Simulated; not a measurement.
# Lu2Sr2Bi2S6, r2SCAN with spin-orbit coupling: a self-consistent calculation at fixed positions

Program: an electronic-structure code (development build), plane waves with its own PAW datasets. The cell is a known structure type with other elements put in, at an estimated volume. It was generated, and needn't be a real material.

## Input

Lengths are in Å, energies in eV and positions fractional. Keys for the starting density, mixing and convergence are left out.

```yaml
crystal:
  lattice:
    - [4.053025, 0.0, 0.0]
    - [2.026512, -6.710273, 0.0]
    - [0.0, 0.0, -10.384384]
  atoms:
    - { symbol: Lu, position: [0.0, 0.0, 0.0] }
    - { symbol: Lu, position: [0.0, 0.0, 0.5] }
    - { symbol: Sr, position: [0.74784, 0.50432, 0.75] }
    - { symbol: Sr, position: [0.25216, 0.49568, 0.25] }
    - { symbol: Bi, position: [0.47066, 0.05868, 0.75] }
    - { symbol: Bi, position: [0.52934, 0.94132, 0.25] }
    - { symbol: S, position: [0.36458, 0.27084, 0.9363] }
    - { symbol: S, position: [0.63542, 0.72916, 0.4363] }
    - { symbol: S, position: [0.63542, 0.72916, 0.0637] }
    - { symbol: S, position: [0.36458, 0.27084, 0.5637] }
    - { symbol: S, position: [0.0758, 0.8484, 0.75] }
    - { symbol: S, position: [0.9242, 0.1516, 0.25] }
kpoints:
  mp_grid: { grid: [5, 3, 2], shift: [0.0, 0.0, 0.5] }
magnetization:
  noncollinear: true
  spin_orbit: true
scf:
  occupations: { method: methfessel_paxton, width: 0.0262 }
hamiltonian:
  pseudopotentials: { kind: paw_fr }
  xc: r2scan
basis:
  ecutwfc: 500
```

## Result

- Free energy: -66735.6594 eV per cell, -5561.3050 eV per atom (its zero depends on the PAW datasets)
- Energy extrapolated to zero smearing: -66735.6589 eV per cell
- Valence electrons: 136
- k-points at the start of the run: 8
- Spin: spinor wavefunctions, with every site's spin moment under 0.01 μB

Electrons near each atom are the smooth valence density's integral over a sphere (radii in Å: Lu 1.40, Sr 1.40, Bi 1.40, S 1.32). The spheres may overlap, only waves up to 11 Å⁻¹ are summed, and the values aren't ionic charges.

| Atom | Electrons |
|---|---|
| Lu 1 | 22.84 |
| Lu 2 | 22.84 |
| Sr 3 | 8.00 |
| Sr 4 | 8.00 |
| Bi 5 | 13.30 |
| Bi 6 | 13.30 |
| S 7 | 5.48 |
| S 8 | 5.48 |
| S 9 | 5.48 |
| S 10 | 5.48 |
| S 11 | 5.63 |
| S 12 | 5.63 |

Long-wave Fourier components of the smooth valence density, as its integral over the cell times exp(-iG·r), in electrons:

| h k l | d, Å | Re | Im |
|---|---|---|---|
| 0 1 0 | 6.710 | 56.3 | 0.00 |
| 0 1 1 | 5.636 | 7.90 | 0.00 |
| 0 1 -1 | 5.636 | -7.90 | 0.00 |
| 0 0 2 | 5.192 | 8.67 | 0.00 |
| 0 1 2 | 4.106 | 26.8 | 0.00 |
| 0 1 -2 | 4.106 | 26.8 | 0.00 |
| 1 0 0 | 3.880 | 15.9 | 0.00 |
| 1 1 0 | 3.880 | 15.9 | 0.00 |
| 1 0 1 | 3.635 | -0.42 | 0.00 |
| 1 0 -1 | 3.635 | 0.42 | 0.00 |
| 1 1 1 | 3.635 | 0.42 | 0.00 |
| 1 1 -1 | 3.635 | -0.42 | 0.00 |
| 0 2 0 | 3.355 | 45.5 | 0.00 |
| 0 2 1 | 3.193 | 5.11 | 0.00 |

This state isn't known to be the ground state.
